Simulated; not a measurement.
# Li2Mn2Ni2F8, a composed functional: a self-consistent calculation at fixed positions

Program: an electronic-structure code (development build), plane waves with its own PAW datasets. The cell is a known structure type with other elements put in, at an estimated volume. It was generated, and needn't be a real material.

## Input

Lengths are in Å, energies in eV and positions fractional. Keys for the starting density, mixing and convergence are left out.

```yaml
crystal:
  lattice:
    - [2.99509162, 4.54241757, 0.0]
    - [2.99509162, -4.54241757, 0.0]
    - [0.0, 0.0, -6.61258542]
  atoms:
    - { symbol: Li, position: [0.6637, 0.3363, 0.75] }
    - { symbol: Li, position: [0.3363, 0.6637, 0.25] }
    - { symbol: Mn, position: [0.0, 0.0, 0.0] }
    - { symbol: Mn, position: [0.0, 0.0, 0.5] }
    - { symbol: Ni, position: [0.35663, 0.64337, 0.75] }
    - { symbol: Ni, position: [0.64337, 0.35663, 0.25] }
    - { symbol: F, position: [0.72025, 0.76075, 0.75] }
    - { symbol: F, position: [0.27975, 0.23925, 0.25] }
    - { symbol: F, position: [0.76075, 0.72025, 0.25] }
    - { symbol: F, position: [0.23925, 0.27975, 0.75] }
    - { symbol: F, position: [0.246, 0.754, 0.96772] }
    - { symbol: F, position: [0.754, 0.246, 0.46772] }
    - { symbol: F, position: [0.754, 0.246, 0.03228] }
    - { symbol: F, position: [0.246, 0.754, 0.53228] }
kpoints:
  mp_grid: { grid: [4, 4, 3], shift: [0.0, 0.0, 0.0] }
magnetization:
  spin_polarized: false
scf:
  occupations: { method: gaussian, width: 0.1361 }
  lower_state_search: "off"
hamiltonian:
  pseudopotentials: { kind: paw }
  xc: { exchange: { rpbe: 0.8, slater: 0.2 }, correlation: pbesol }
total_charge: 2
basis:
  ecutwfc: 420
```

## Result

- Free energy: -26308.8042 eV per cell, -1879.2003 eV per atom (its zero depends on the PAW datasets)
- Energy extrapolated to zero smearing: -26308.6279 eV per cell
- Valence electrons: 126
- k-points at the start of the run: 14
- Spin: not polarised

Electrons near each atom are the smooth valence density's integral over a sphere (radii in Å: Li 1.40, Mn 1.40, Ni 1.38, F 0.96). The spheres may overlap, only waves up to 11 Å⁻¹ are summed, and the values aren't ionic charges.

| Atom | Electrons |
|---|---|
| Li 1 | 2.68 |
| Li 2 | 2.68 |
| Mn 3 | 13.69 |
| Mn 4 | 13.69 |
| Ni 5 | 18.78 |
| Ni 6 | 18.78 |
| F 7 | 6.68 |
| F 8 | 6.68 |
| F 9 | 6.68 |
| F 10 | 6.68 |
| F 11 | 6.71 |
| F 12 | 6.71 |
| F 13 | 6.71 |
| F 14 | 6.71 |

Long-wave Fourier components of the smooth valence density, as its integral over the cell times exp(-iG·r), in electrons:

| h k l | d, Å | Re | Im |
|---|---|---|---|
| 0 1 0 | 5.001 | 2.45 | 0.00 |
| 1 0 0 | 5.001 | 2.45 | 0.00 |
| 1 -1 0 | 4.542 | 14.5 | 0.00 |
| 0 1 1 | 3.989 | -25.0 | 0.00 |
| 0 1 -1 | 3.989 | 25.0 | 0.00 |
| 1 0 1 | 3.989 | 25.0 | 0.00 |
| 1 0 -1 | 3.989 | -25.0 | 0.00 |
| 1 -1 1 | 3.744 | -30.7 | 0.00 |
| 1 -1 -1 | 3.744 | 30.7 | 0.00 |
| 0 0 2 | 3.306 | -11.9 | 0.00 |
| 1 1 0 | 2.995 | 51.3 | 0.00 |
| 0 1 2 | 2.758 | 39.2 | 0.00 |
| 0 1 -2 | 2.758 | 39.2 | 0.00 |
| 1 0 2 | 2.758 | 39.2 | 0.00 |

This state isn't known to be the ground state.
